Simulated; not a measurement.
# F8Li4Cs4, a composed functional: a self-consistent calculation at fixed positions

Program: an electronic-structure code (development build), plane waves with its own PAW datasets. The cell is strained, with displaced atoms. It was generated, and needn't be a real material.

## Input

Lengths are in Å, energies in eV and positions fractional. Keys for the starting density, mixing and convergence are left out.

```yaml
crystal:
  lattice:
    - [5.946141, 0.003988, -0.001124]
    - [2.969208, -5.760439, 0.003495]
    - [0.115941, 0.005778, -8.111647]
  atoms:
    - { symbol: F, position: [0.659231, 0.675532, 0.757033] }
    - { symbol: F, position: [0.344071, 0.327246, 0.248386] }
    - { symbol: Li, position: [0.470259, 0.579018, 0.640885] }
    - { symbol: Li, position: [0.959273, 0.584421, 0.866082] }
    - { symbol: Li, position: [0.535308, 0.421814, 0.360389] }
    - { symbol: Li, position: [0.03422, 0.433629, 0.14097] }
    - { symbol: Cs, position: [0.663815, 0.183588, 0.923128] }
    - { symbol: Cs, position: [0.173443, 0.175384, 0.575165] }
    - { symbol: Cs, position: [0.343384, 0.808201, 0.069966] }
    - { symbol: Cs, position: [0.841176, 0.81529, 0.419445] }
    - { symbol: F, position: [0.142722, 0.697349, 0.753138] }
    - { symbol: F, position: [0.840071, 0.299438, 0.251206] }
    - { symbol: F, position: [0.595704, 0.280979, 0.570056] }
    - { symbol: F, position: [0.110713, 0.295431, 0.924221] }
    - { symbol: F, position: [0.392677, 0.716784, 0.426265] }
    - { symbol: F, position: [0.888158, 0.70462, 0.072944] }
kpoints:
  mp_grid: { grid: [4, 3, 3], shift: [0.0, 0.0, 0.0] }
magnetization:
  spin_polarized: false
scf:
  occupations: { method: gaussian, width: 0.0779 }
  lower_state_search: "off"
hamiltonian:
  pseudopotentials: { kind: paw }
  xc:
    exchange: { pbe: { weight: 1.0, kappa: 0.779, mu: 0.2421 } }
    correlation: lda
basis:
  ecutwfc: 420
```

## Result

- Free energy: -30430.7132 eV per cell, -1901.9196 eV per atom (its zero depends on the PAW datasets)
- Energy extrapolated to zero smearing: -30430.7132 eV per cell
- Valence electrons: 104
- k-points at the start of the run: 19
- Spin: not polarised

Electrons near each atom are the smooth valence density's integral over a sphere (radii in Å: F 0.96, Li 1.40, Cs 1.40). The spheres may overlap, only waves up to 11 Å⁻¹ are summed, and the values aren't ionic charges.

| Atom | Electrons |
|---|---|
| F 1 | 6.74 |
| F 2 | 6.73 |
| Li 3 | 4.19 |
| Li 4 | 4.87 |
| Li 5 | 4.64 |
| Li 6 | 4.59 |
| Cs 7 | 6.72 |
| Cs 8 | 6.72 |
| Cs 9 | 6.72 |
| Cs 10 | 6.72 |
| F 11 | 6.73 |
| F 12 | 6.72 |
| F 13 | 6.75 |
| F 14 | 6.75 |
| F 15 | 6.75 |
| F 16 | 6.78 |

Long-wave Fourier components of the smooth valence density, as its integral over the cell times exp(-iG·r), in electrons:

| h k l | d, Å | Re | Im |
|---|---|---|---|
| 0 0 1 | 8.112 | 0.63 | -0.03 |
| 0 1 0 | 5.762 | -15.3 | 0.51 |
| 1 0 0 | 5.287 | -0.47 | 0.17 |
| 1 1 0 | 5.281 | 0.16 | 1.24 |
| 0 1 -1 | 4.701 | 5.28 | 0.41 |
| 0 1 1 | 4.695 | -8.45 | 1.26 |
| 1 0 1 | 4.457 | 14.3 | 1.13 |
| 1 1 1 | 4.451 | -12.6 | -1.41 |
| 1 0 -1 | 4.402 | 13.7 | 0.35 |
| 1 1 -1 | 4.401 | -14.0 | 0.64 |
| 0 0 2 | 4.056 | -0.38 | 1.57 |
| 0 1 -2 | 3.319 | 11.0 | 0.38 |
| 0 1 2 | 3.314 | 9.58 | -0.12 |
| 1 0 2 | 3.239 | -1.33 | -0.29 |

This state isn't known to be the ground state.
